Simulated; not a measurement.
# Ni2S7P2Se, r2SCAN: a self-consistent calculation at fixed positions

Program: an electronic-structure code (development build), plane waves with its own PAW datasets. The cell is a crystal's, with a point defect. It was generated, and needn't be a real material.

## Input

Lengths are in Å, energies in eV and positions fractional. Keys for the starting density, mixing and convergence are left out.

```yaml
crystal:
  lattice:
    - [5.600695, 3.622343, 0.015312]
    - [5.781308, -3.893013, -0.088749]
    - [0.252354, -0.093048, -5.938744]
  atoms:
    - { symbol: Ni, position: [0.501618, 0.484884, 0.006744] }
    - { symbol: S, position: [0.877917, 0.382058, 0.850032] }
    - { symbol: S, position: [0.636822, 0.103448, 0.149137] }
    - { symbol: S, position: [0.357087, 0.8419, 0.794219] }
    - { symbol: S, position: [0.164644, 0.620303, 0.183608] }
    - { symbol: S, position: [0.662187, 0.60655, 0.293562] }
    - { symbol: S, position: [0.403086, 0.336362, 0.701219] }
    - { symbol: Ni, position: [0.019778, 0.985384, 0.990707] }
    - { symbol: P, position: [0.569083, 0.024851, 0.843169] }
    - { symbol: P, position: [0.977701, 0.430731, 0.163835] }
    - { symbol: S, position: [0.118659, 0.145379, 0.315941] }
    - { symbol: Se, position: [0.855502, 0.86955, 0.69083] }
kpoints:
  mp_grid: { grid: [3, 3, 3], shift: [0.0, 0.0, 0.5] }
magnetization:
  spin_polarized: false
scf:
  occupations: { method: fermi_dirac, width: 0.0973 }
  lower_state_search: "off"
hamiltonian:
  pseudopotentials: { kind: paw }
  xc: r2scan
basis:
  ecutwfc: 500
```

## Result

- Free energy: -25029.2472 eV per cell, -2085.7706 eV per atom (its zero depends on the PAW datasets)
- Energy extrapolated to zero smearing: -25029.1338 eV per cell
- Valence electrons: 104
- k-points at the start of the run: 14
- Spin: not polarised

Electrons near each atom are the smooth valence density's integral over a sphere (radii in Å: Ni 1.38, S 1.32, P 1.39, Se 1.40). The spheres may overlap, only waves up to 11 Å⁻¹ are summed, and the values aren't ionic charges.

| Atom | Electrons |
|---|---|
| Ni 1 | 17.51 |
| S 2 | 5.32 |
| S 3 | 5.37 |
| S 4 | 5.22 |
| S 5 | 5.34 |
| S 6 | 5.30 |
| S 7 | 5.28 |
| Ni 8 | 17.39 |
| P 9 | 5.41 |
| P 10 | 5.35 |
| S 11 | 5.41 |
| Se 12 | 15.26 |

Long-wave Fourier components of the smooth valence density, as its integral over the cell times exp(-iG·r), in electrons:

| h k l | d, Å | Re | Im |
|---|---|---|---|
| 0 1 0 | 6.401 | 6.13 | 4.33 |
| 1 0 0 | 6.133 | 5.79 | 8.70 |
| 0 0 1 | 5.935 | 36.0 | 9.24 |
| 1 1 0 | 5.680 | 25.1 | 10.2 |
| 0 1 1 | 4.467 | -10.4 | 9.56 |
| 1 0 1 | 4.271 | -9.36 | -1.74 |
| 1 0 -1 | 4.259 | 4.74 | -3.52 |
| 0 1 -1 | 4.245 | 4.43 | -16.5 |
| 1 1 1 | 4.205 | 17.4 | -2.38 |
| 1 1 -1 | 4.009 | 41.0 | -1.10 |
| 1 -1 0 | 3.753 | 33.2 | -2.38 |
| 1 2 0 | 3.446 | -7.39 | 9.56 |
| 2 1 0 | 3.319 | -8.47 | -6.08 |
| 1 -1 -1 | 3.213 | 12.8 | -10.9 |

This state isn't known to be the ground state.
